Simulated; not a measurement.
# Pb3La, a composed functional: a self-consistent calculation at fixed positions

Program: an electronic-structure code (development build), plane waves with its own PAW datasets. The cell is a known structure type with other elements put in, at an estimated volume. It was generated, and needn't be a real material.

## Input

Lengths are in Å, energies in eV and positions fractional. Keys for the starting density, mixing and convergence are left out.

```yaml
crystal:
  lattice:
    - [4.705365, 0.0, 0.0]
    - [0.0, 4.705365, 0.0]
    - [0.0, 0.0, 4.705365]
  atoms:
    - { symbol: Pb, position: [0.0, 0.5, 0.5] }
    - { symbol: Pb, position: [0.5, 0.0, 0.5] }
    - { symbol: Pb, position: [0.5, 0.5, 0.0] }
    - { symbol: La, position: [0.0, 0.0, 0.0] }
kpoints:
  mp_grid: { grid: [2, 2, 2], shift: [0, 0, 0] }
magnetization:
  spin_polarized: false
scf:
  occupations: { method: fermi_dirac }
hamiltonian:
  pseudopotentials: { kind: paw }
  xc:
    exchange: pbe
    correlation: pbe
    exx: { coeff: 0.208, omega: 0.269 }
basis:
  ecutwfc: 420
```

## Result

The hybrid ran on the mesh above. Its free energy and density were then corrected to a 4×4×4 mesh, by adding the change that a PBE run showed between the two meshes.

- Free energy: -41983.5724 eV per cell, -10495.8931 eV per atom (its zero depends on the PAW datasets)
- Valence electrons: 53
- k-points at the start of the run: 4
- Spin: not polarised

Electrons near each atom are the smooth valence density's integral over a sphere (radii in Å: Pb 1.40, La 1.40). The spheres may overlap, only waves up to 11 Å⁻¹ are summed, and the values aren't ionic charges.

| Atom | Electrons |
|---|---|
| Pb 1 | 12.15 |
| Pb 2 | 12.15 |
| Pb 3 | 12.15 |
| La 4 | 8.27 |

Long-wave Fourier components of the smooth valence density, as its integral over the cell times exp(-iG·r), in electrons:

| h k l | d, Å | Re | Im |
|---|---|---|---|
| 0 0 1 | 4.705 | -3.59 | 0.00 |
| 0 1 0 | 4.705 | -3.59 | 0.00 |
| 1 0 0 | 4.705 | -3.59 | 0.00 |
| 0 1 1 | 3.327 | -3.70 | 0.00 |
| 0 1 -1 | 3.327 | -3.70 | 0.00 |
| 1 0 1 | 3.327 | -3.70 | 0.00 |
| 1 0 -1 | 3.327 | -3.70 | 0.00 |
| 1 1 0 | 3.327 | -3.70 | 0.00 |
| 1 -1 0 | 3.327 | -3.70 | 0.00 |
| 1 1 1 | 2.717 | 23.3 | 0.00 |
| 1 1 -1 | 2.717 | 23.3 | 0.00 |
| 1 -1 1 | 2.717 | 23.3 | 0.00 |
| 1 -1 -1 | 2.717 | 23.3 | 0.00 |
| 0 0 2 | 2.353 | 18.8 | 0.00 |

This state isn't known to be the ground state.
